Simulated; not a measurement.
# Na2F2Hg, a composed functional: a self-consistent calculation at fixed positions

Program: an electronic-structure code (development build), plane waves with its own PAW datasets. The cell is disordered. It was generated, and needn't be a real material.

## Input

Lengths are in Å, energies in eV and positions fractional. Keys for the starting density, mixing and convergence are left out.

```yaml
crystal:
  lattice:
    - [4.821714, -0.78847, -0.628089]
    - [0.65135, 3.93823, 0.300422]
    - [-0.251211, 0.862151, 4.418107]
  atoms:
    - { symbol: Na, position: [0.088237, 0.101008, 0.334219] }
    - { symbol: Na, position: [0.626714, 0.61116, 0.47337] }
    - { symbol: F, position: [0.336802, 0.588268, 0.962335] }
    - { symbol: F, position: [0.000704, 0.890029, 0.873802] }
    - { symbol: Hg, position: [0.453396, 0.102252, 0.91396] }
kpoints:
  mp_grid: { grid: [4, 5, 4], shift: [0.0, 0.0, 0.0] }
magnetization:
  spin_polarized: false
scf:
  occupations: { method: fermi_dirac }
  lower_state_search: "off"
hamiltonian:
  pseudopotentials: { kind: paw }
  xc: { exchange: { b88: 0.72, rpbe: 0.28 }, correlation: vwn5 }
basis:
  ecutwfc: 420
```

## Result

- Free energy: -18581.5062 eV per cell, -3716.3012 eV per atom (its zero depends on the PAW datasets)
- Energy extrapolated to zero smearing: -18581.4844 eV per cell
- Valence electrons: 52
- k-points at the start of the run: 42
- Spin: not polarised

Electrons near each atom are the smooth valence density's integral over a sphere (radii in Å: Na 1.40, F 0.96, Hg 1.40). The spheres may overlap, only waves up to 11 Å⁻¹ are summed, and the values aren't ionic charges.

| Atom | Electrons |
|---|---|
| Na 1 | 8.29 |
| Na 2 | 8.32 |
| F 3 | 6.80 |
| F 4 | 6.72 |
| Hg 5 | 18.82 |

Long-wave Fourier components of the smooth valence density, as its integral over the cell times exp(-iG·r), in electrons:

| h k l | d, Å | Re | Im |
|---|---|---|---|
| 1 0 0 | 4.811 | -11.5 | -8.72 |
| 0 0 1 | 4.260 | 13.0 | 6.49 |
| 0 1 0 | 3.869 | 11.9 | -1.51 |
| 1 0 -1 | 3.596 | -9.44 | -3.70 |
| 0 1 1 | 3.319 | 8.05 | 0.03 |
| 1 1 0 | 3.088 | 0.34 | -2.27 |
| 1 -1 0 | 2.947 | 10.1 | -8.09 |
| 1 -1 -1 | 2.909 | -19.7 | 2.32 |
| 1 0 1 | 2.895 | -6.49 | -17.1 |
| 1 1 1 | 2.583 | -14.1 | 13.2 |
| 0 1 -1 | 2.556 | 10.1 | -5.48 |
| 1 1 -1 | 2.424 | 7.35 | 19.3 |
| 2 0 0 | 2.405 | 13.7 | -1.71 |
| 2 0 -1 | 2.319 | 16.1 | 12.2 |

This state isn't known to be the ground state.
